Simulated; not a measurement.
# VCl2, a composed functional: a self-consistent calculation at fixed positions

Program: an electronic-structure code (development build), plane waves with its own PAW datasets. The cell is strained, with displaced atoms. It was generated, and needn't be a real material.

## Input

Lengths are in Å, energies in eV and positions fractional. Keys for the starting density, mixing and convergence are left out.

```yaml
crystal:
  lattice:
    - [1.886645, 3.185984, -0.023039]
    - [-1.746984, 3.105351, 0.002657]
    - [-0.041612, -0.019057, 5.99581]
  atoms:
    - { symbol: V, position: [0.960036, 0.022378, 0.008828], spin: 2.0 }
    - { symbol: Cl, position: [0.312749, 0.370237, 0.253181] }
    - { symbol: Cl, position: [0.672566, 0.652045, 0.773211] }
kpoints:
  mp_grid: { grid: [3, 4, 2], shift: [0, 0, 0] }
magnetization:
  spin_polarized: true
scf:
  occupations: { method: fermi_dirac, width: 0.0345 }
hamiltonian:
  pseudopotentials: { kind: paw }
  xc:
    exchange: pbe
    correlation: pbe
    exx: [{ coeff: 0.288, omega: 0.978 }, { coeff: 0.093 }]
basis:
  ecutwfc: 420
```

## Result

The hybrid ran on the mesh above. Its free energy and density were then corrected to a 6×6×3 mesh, by adding the change that a PBE run showed between the two meshes.

- Free energy: -5076.3853 eV per cell, -1692.1284 eV per atom (its zero depends on the PAW datasets)
- Valence electrons: 27
- k-points at the start of the run: 14
- Spin: collinear
- Total spin moment of the cell: about 3.0 μB

Electrons near each atom are the smooth valence density's integral over a sphere (radii in Å: V 1.40, Cl 1.28). The spheres may overlap, only waves up to 11 Å⁻¹ are summed, and the values aren't ionic charges. The spin moments are the program's own, from other spheres that don't overlap.

| Atom | Electrons | Spin moment, μB |
|---|---|---|
| V 1 | 11.89 | 2.46 |
| Cl 2 | 6.26 | 0.00 |
| Cl 3 | 6.29 | 0.00 |

Long-wave Fourier components of the smooth valence density, as the integral over the cell of the density times exp(-iG·r), in electrons:

| h k l | d, Å | Re | Im |
|---|---|---|---|
| 0 0 1 | 5.995 | 12.0 | -0.69 |
| 1 0 0 | 3.206 | 5.18 | 2.03 |
| 1 1 0 | 3.143 | 5.34 | 1.03 |
| 0 1 0 | 3.085 | 3.79 | -0.87 |
| 0 0 2 | 2.998 | 1.51 | 0.22 |
| 1 0 -1 | 2.845 | 13.3 | 3.17 |
| 1 0 1 | 2.809 | 1.89 | 1.80 |
| 1 1 -1 | 2.791 | 1.98 | 0.99 |
| 1 1 1 | 2.777 | 13.3 | -0.14 |
| 0 1 1 | 2.753 | 2.75 | -0.78 |
| 0 1 -1 | 2.734 | 12.1 | -0.61 |
| 1 0 -2 | 2.207 | 8.16 | 2.74 |
| 1 1 -2 | 2.176 | 7.27 | 1.56 |
| 1 0 2 | 2.173 | 7.32 | 0.79 |

This state isn't known to be the ground state. The atoms' spin moments are those before the correction to the finer mesh.
